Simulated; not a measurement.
# TiSrO2, PBE0: a self-consistent calculation at fixed positions

Program: an electronic-structure code (development build), plane waves with its own PAW datasets. The cell is a known structure type with other elements put in, at an estimated volume. It was generated, and needn't be a real material.

## Input

Lengths are in Å, energies in eV and positions fractional. Keys for the starting density, mixing and convergence are left out.

```yaml
crystal:
  lattice:
    - [3.521112, 0.0, 0.0]
    - [-1.760556, 1.016459, 5.557609]
    - [1.760556, -3.049376, 0.0]
  atoms:
    - { symbol: Ti, position: [0.0, 0.0, 0.0], spin: 1.0 }
    - { symbol: Sr, position: [0.5, 0.5, 0.5], spin: 0.0 }
    - { symbol: O, position: [0.25, 0.75, 0.25], spin: 0.0 }
    - { symbol: O, position: [0.75, 0.25, 0.75], spin: 0.0 }
kpoints:
  mp_grid: { grid: [6, 3, 6], shift: [0, 0, 0] }
magnetization:
  spin_polarized: true
scf:
  occupations: { method: fermi_dirac }
hamiltonian:
  pseudopotentials: { kind: paw }
  xc: pbe0
basis:
  ecutwfc: 420
```

## Result

- Free energy: -7184.6634 eV per cell, -1796.1658 eV per atom (its zero depends on the PAW datasets)
- Energy extrapolated to zero smearing: -7184.6634 eV per cell
- Valence electrons: 34
- k-points at the start of the run: 34
- Spin: collinear
- Total spin moment of the cell: about 2.0 μB

Electrons near each atom are the smooth valence density's integral over a sphere (radii in Å: Ti 1.40, Sr 1.40, O 0.95). The spheres may overlap, only waves up to 11 Å⁻¹ are summed, and the values aren't ionic charges. The spin moments are the program's own, from other spheres that don't overlap.

| Atom | Electrons | Spin moment, μB |
|---|---|---|
| Ti 1 | 10.52 | 1.52 |
| Sr 2 | 8.24 | 0.01 |
| O 3 | 5.66 | 0.01 |
| O 4 | 5.66 | 0.01 |

Long-wave Fourier components of the smooth valence density, as its integral over the cell times exp(-iG·r), in electrons:

| h k l | d, Å | Re | Im |
|---|---|---|---|
| 0 1 0 | 5.558 | 2.37 | 0.00 |
| 0 0 1 | 3.000 | 2.62 | 0.00 |
| 1 0 0 | 3.000 | 2.66 | 0.00 |
| 1 -1 1 | 3.000 | 2.62 | 0.00 |
| 1 -1 0 | 2.864 | 2.67 | 0.00 |
| 0 1 -1 | 2.864 | 2.60 | 0.00 |
| 1 0 1 | 2.864 | 2.60 | 0.00 |
| 0 2 0 | 2.779 | 2.46 | 0.00 |
| 0 1 1 | 2.461 | 17.6 | 0.00 |
| 1 1 0 | 2.461 | 17.5 | 0.00 |
| 1 -2 1 | 2.461 | 17.6 | 0.00 |
| 0 2 -1 | 2.250 | 2.61 | 0.00 |
| 1 1 1 | 2.250 | 2.61 | 0.00 |
| 1 -2 0 | 2.250 | 2.77 | 0.00 |

This state isn't known to be the ground state. A hybrid can settle in a wrong state on a partly filled d or f shell, so these values are doubtful.
